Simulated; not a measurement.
# Zn4P4Yb2, PBE: a self-consistent calculation at fixed positions

Program: an electronic-structure code (development build), plane waves with its own PAW datasets. The cell is strained, with displaced atoms. It was generated, and needn't be a real material.

## Input

Lengths are in Å, energies in eV and positions fractional. Keys for the starting density, mixing and convergence are left out.

```yaml
crystal:
  lattice:
    - [6.12014, 3.537566, 0.013955]
    - [-2.037623, 3.533367, 0.007846]
    - [2.046364, 3.553556, 6.851897]
  atoms:
    - { symbol: Zn, position: [0.402438, 0.69961, 0.568896] }
    - { symbol: Zn, position: [0.872525, 0.180607, 0.618326] }
    - { symbol: Zn, position: [0.178286, 0.818813, 0.322056] }
    - { symbol: Zn, position: [0.672637, 0.382183, 0.308526] }
    - { symbol: P, position: [0.034354, 0.381133, 0.268287] }
    - { symbol: P, position: [0.497483, 0.876335, 0.304918] }
    - { symbol: P, position: [0.466704, 0.075717, 0.752554] }
    - { symbol: P, position: [0.96701, 0.665994, 0.733657] }
    - { symbol: Yb, position: [0.89269, 0.972183, 0.069219] }
    - { symbol: Yb, position: [0.497075, 0.428751, 0.024941] }
kpoints:
  mp_grid: { grid: [3, 5, 3], shift: [0.0, 0.0, 0.5] }
magnetization:
  spin_polarized: false
scf:
  occupations: { method: fermi_dirac }
  lower_state_search: "off"
hamiltonian:
  pseudopotentials: { kind: paw }
  xc: pbe
basis:
  ecutwfc: 420
```

## Result

- Free energy: -43890.9817 eV per cell, -4389.0982 eV per atom (its zero depends on the PAW datasets)
- Energy extrapolated to zero smearing: -43890.9033 eV per cell
- Valence electrons: 116
- k-points at the start of the run: 23
- Spin: not polarised

Electrons near each atom are the smooth valence density's integral over a sphere (radii in Å: Zn 1.40, P 1.39, Yb 1.40). The spheres may overlap, only waves up to 11 Å⁻¹ are summed, and the values aren't ionic charges.

| Atom | Electrons |
|---|---|
| Zn 1 | 11.79 |
| Zn 2 | 11.39 |
| Zn 3 | 11.55 |
| Zn 4 | 11.56 |
| P 5 | 4.69 |
| P 6 | 5.59 |
| P 7 | 4.38 |
| P 8 | 4.48 |
| Yb 9 | 22.16 |
| Yb 10 | 22.07 |

Long-wave Fourier components of the smooth valence density, as its integral over the cell times exp(-iG·r), in electrons:

| h k l | d, Å | Re | Im |
|---|---|---|---|
| 0 0 1 | 6.841 | 12.3 | -20.3 |
| 1 0 1 | 6.290 | -1.10 | 10.6 |
| 1 0 0 | 6.270 | -6.46 | 13.5 |
| 0 1 1 | 3.913 | 3.00 | -8.51 |
| 0 1 0 | 3.905 | 0.58 | -1.01 |
| 1 0 2 | 3.839 | 0.44 | -3.70 |
| 1 0 -1 | 3.825 | -5.07 | 12.5 |
| 2 0 1 | 3.534 | 2.96 | 14.3 |
| 1 1 1 | 3.534 | 10.6 | 13.9 |
| 1 -1 0 | 3.531 | 12.1 | 2.29 |
| 0 0 2 | 3.421 | 13.7 | -20.2 |
| 1 1 2 | 3.147 | 29.9 | -1.47 |
| 2 0 2 | 3.145 | 58.1 | 9.91 |
| 1 -1 -1 | 3.140 | 51.1 | -3.20 |

This state isn't known to be the ground state.
